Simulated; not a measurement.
# U4Co4, r2SCAN: a self-consistent calculation at fixed positions

Program: an electronic-structure code (development build), plane waves with its own PAW datasets. The cell matches entry 2310270 of the Crystallography Open Database, at 1.022 times its volume per atom.

## Input

Lengths are in Å, energies in eV and positions fractional. Keys for the starting density, mixing and convergence are left out.

```yaml
crystal:
  lattice:
    - [-3.20138782, 3.20138782, 3.20138782]
    - [3.20138782, -3.20138782, 3.20138782]
    - [3.20138782, 3.20138782, -3.20138782]
  atoms:
    - { symbol: U, position: [0.0694, 0.0694, 0.0694], spin: 2.0 }
    - { symbol: U, position: [0.5, 0.0, 0.4306], spin: 2.0 }
    - { symbol: U, position: [0.4306, 0.5, 0.0], spin: 2.0 }
    - { symbol: U, position: [0.0, 0.4306, 0.5], spin: 2.0 }
    - { symbol: Co, position: [0.588, 0.588, 0.588], spin: 3.0 }
    - { symbol: Co, position: [0.5, 0.0, 0.912], spin: 3.0 }
    - { symbol: Co, position: [0.912, 0.5, 0.0], spin: 3.0 }
    - { symbol: Co, position: [0.0, 0.912, 0.5], spin: 3.0 }
kpoints:
  mp_grid: { grid: [4, 4, 4], shift: [0.5, 0.5, 0.5] }
magnetization:
  spin_polarized: true
scf:
  occupations: { method: methfessel_paxton, width: 0.1118 }
hamiltonian:
  pseudopotentials: { kind: paw }
  xc: r2scan
basis:
  ecutwfc: 500
```

## Result

- Free energy: -76923.1806 eV per cell, -9615.3976 eV per atom (its zero depends on the PAW datasets)
- Energy extrapolated to zero smearing: -76923.1829 eV per cell
- Valence electrons: 124
- k-points at the start of the run: 7
- Spin: collinear
- Total spin moment of the cell: about -0.3 μB

Electrons near each atom are the smooth valence density's integral over a sphere (radii in Å: U 1.40, Co 1.39). The spheres may overlap, only waves up to 11 Å⁻¹ are summed, and the values aren't ionic charges. The spin moments are the program's own, from other spheres that don't overlap.

| Atom | Electrons | Spin moment, μB |
|---|---|---|
| U 1 | 11.32 | -0.50 |
| U 2 | 11.32 | -0.50 |
| U 3 | 11.32 | -0.50 |
| U 4 | 11.32 | -0.50 |
| Co 5 | 17.01 | 0.59 |
| Co 6 | 17.01 | 0.59 |
| Co 7 | 17.01 | 0.59 |
| Co 8 | 17.01 | 0.59 |

Long-wave Fourier components of the smooth valence density, as the integral over the cell of the density times exp(-iG·r), in electrons:

| h k l | d, Å | Re | Im |
|---|---|---|---|
| 0 0 1 | 4.527 | 0.00 | 7.82 |
| 0 1 0 | 4.527 | 0.00 | 7.82 |
| 0 1 -1 | 4.527 | 0.00 | -7.82 |
| 1 0 0 | 4.527 | 0.00 | 7.82 |
| 1 0 -1 | 4.527 | 0.00 | 7.82 |
| 1 -1 0 | 4.527 | 0.00 | -7.82 |
| 1 1 -1 | 3.201 | -22.6 | 0.00 |
| 1 -1 1 | 3.201 | -22.6 | 0.00 |
| 1 -1 -1 | 3.201 | -22.6 | 0.00 |
| 0 1 1 | 2.614 | -7.96 | -13.7 |
| 0 1 -2 | 2.614 | -7.96 | -13.7 |
| 1 0 1 | 2.614 | -7.96 | -13.7 |
| 1 0 -2 | 2.614 | 7.96 | 13.7 |
| 1 -2 0 | 2.614 | -7.96 | -13.7 |

This state isn't known to be the ground state. An open f shell has many self-consistent states, and a run often ends in a higher one.
